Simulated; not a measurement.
# TeO2Dy2, a composed functional: a self-consistent calculation at fixed positions

Program: an electronic-structure code (development build), plane waves with its own PAW datasets. The cell is strained, with displaced atoms. It was generated, and needn't be a real material.

## Input

Lengths are in Å, energies in eV and positions fractional. Keys for the starting density, mixing and convergence are left out.

```yaml
crystal:
  lattice:
    - [-0.044047, 3.855838, -0.113739]
    - [3.964096, -0.044047, -0.018512]
    - [1.989286, 2.085676, -6.033018]
  atoms:
    - { symbol: Te, position: [0.011567, 0.992282, 6.6e-05] }
    - { symbol: O, position: [0.271855, 0.758245, 0.502559] }
    - { symbol: O, position: [0.74256, 0.251854, 0.508081] }
    - { symbol: Dy, position: [0.335582, 0.359214, 0.323282] }
    - { symbol: Dy, position: [0.65275, 0.653672, 0.678157] }
kpoints:
  mp_grid: { grid: [5, 5, 3], shift: [0.5, 0.0, 0.0] }
magnetization:
  spin_polarized: false
scf:
  occupations: { method: fermi_dirac }
  lower_state_search: standard
hamiltonian:
  pseudopotentials: { kind: paw }
  xc: { exchange: r2scan, correlation: pbe }
basis:
  ecutwfc: 500
```

## Result

- Free energy: -29365.6580 eV per cell, -5873.1316 eV per atom (its zero depends on the PAW datasets)
- Energy extrapolated to zero smearing: -29365.4169 eV per cell
- Valence electrons: 68
- k-points at the start of the run: 38
- Spin: not polarised

Electrons near each atom are the smooth valence density's integral over a sphere (radii in Å: Te 1.40, O 0.95, Dy 1.40). The spheres may overlap, only waves up to 11 Å⁻¹ are summed, and the values aren't ionic charges.

| Atom | Electrons |
|---|---|
| Te 1 | 14.24 |
| O 2 | 5.82 |
| O 3 | 5.82 |
| Dy 4 | 17.93 |
| Dy 5 | 17.98 |

Long-wave Fourier components of the smooth valence density, as its integral over the cell times exp(-iG·r), in electrons:

| h k l | d, Å | Re | Im |
|---|---|---|---|
| 0 0 1 | 5.959 | -12.8 | 0.45 |
| 0 1 1 | 3.773 | -1.80 | 1.15 |
| 0 1 0 | 3.749 | -5.86 | 1.26 |
| 1 0 1 | 3.729 | -2.80 | -1.36 |
| 1 0 0 | 3.601 | -5.33 | -1.31 |
| 0 0 2 | 2.979 | 3.09 | -0.48 |
| 1 0 2 | 2.851 | 32.7 | 0.04 |
| 0 1 2 | 2.821 | 32.8 | -0.77 |
| 1 -1 0 | 2.794 | 23.7 | 0.89 |
| 0 1 -1 | 2.791 | 31.9 | -0.42 |
| 1 1 1 | 2.730 | 23.3 | 0.51 |
| 1 0 -1 | 2.686 | 32.3 | 0.30 |
| 1 -1 1 | 2.565 | 7.77 | -1.97 |
| 1 1 2 | 2.530 | 4.17 | -1.20 |

This state isn't known to be the ground state.
